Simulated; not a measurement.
# K4Ag2Sb2, a composed functional: a self-consistent calculation at fixed positions

Program: an electronic-structure code (development build), plane waves with its own PAW datasets. The cell is a known structure type with other elements put in, at an estimated volume, with no exact symmetry. It was generated, and needn't be a real material.

## Input

Lengths are in Å, energies in eV and positions fractional. Keys for the starting density, mixing and convergence are left out.

```yaml
crystal:
  lattice:
    - [5.25908036, 3.98802205, -0.06539417]
    - [5.4835341, -4.27068784, 0.00552261]
    - [0.03601459, 0.05372209, -6.16577028]
  atoms:
    - { symbol: K, position: [0.674754, 0.980267, 0.754267] }
    - { symbol: K, position: [0.318605, 0.020207, 0.26188] }
    - { symbol: K, position: [0.974353, 0.675128, 0.23839] }
    - { symbol: K, position: [0.025315, 0.319212, 0.742085] }
    - { symbol: Ag, position: [0.492527, 0.505933, 0.99402] }
    - { symbol: Ag, position: [0.492428, 0.499157, 0.49889] }
    - { symbol: Sb, position: [0.226949, 0.773069, 0.737048] }
    - { symbol: Sb, position: [0.75865, 0.239718, 0.253647] }
kpoints:
  mp_grid: { grid: [3, 3, 3], shift: [0.5, 0.5, 0.0] }
magnetization:
  spin_polarized: false
scf:
  occupations: { method: gaussian, width: 0.0231 }
  lower_state_search: "off"
hamiltonian:
  pseudopotentials: { kind: paw }
  xc:
    exchange: { pbe: { weight: 1.0, kappa: 1.005, mu: 0.2487 } }
    correlation: pbe
basis:
  ecutwfc: 420
```

## Result

- Free energy: -34452.3827 eV per cell, -4306.5478 eV per atom (its zero depends on the PAW datasets)
- Energy extrapolated to zero smearing: -34452.3827 eV per cell
- Valence electrons: 104
- k-points at the start of the run: 14
- Spin: not polarised

Electrons near each atom are the smooth valence density's integral over a sphere (radii in Å: K 1.40, Ag 1.40, Sb 1.40). The spheres may overlap, only waves up to 11 Å⁻¹ are summed, and the values aren't ionic charges.

| Atom | Electrons |
|---|---|
| K 1 | 7.84 |
| K 2 | 7.84 |
| K 3 | 7.84 |
| K 4 | 7.84 |
| Ag 5 | 18.04 |
| Ag 6 | 18.11 |
| Sb 7 | 13.19 |
| Sb 8 | 13.19 |

Long-wave Fourier components of the smooth valence density, as the integral over the cell of the density times exp(-iG·r), in electrons:

| h k l | d, Å | Re | Im |
|---|---|---|---|
| 0 1 0 | 6.716 | -23.4 | 0.30 |
| 1 0 0 | 6.377 | -23.4 | -1.63 |
| 0 0 1 | 6.165 | -1.57 | 0.51 |
| 1 1 0 | 5.365 | 42.4 | 0.86 |
| 0 1 -1 | 4.557 | 12.6 | 0.12 |
| 0 1 1 | 4.526 | -13.6 | 1.49 |
| 1 0 1 | 4.479 | 13.6 | 1.74 |
| 1 0 -1 | 4.387 | -13.2 | 1.08 |
| 1 -1 0 | 4.125 | 0.54 | 0.00 |
| 1 1 1 | 4.072 | -1.20 | 0.92 |
| 1 1 -1 | 4.023 | -0.92 | 0.11 |
| 1 -1 1 | 3.457 | -16.5 | 1.41 |
| 1 -1 -1 | 3.400 | 18.2 | -0.07 |
| 0 2 0 | 3.358 | 12.2 | 0.38 |

This state isn't known to be the ground state.
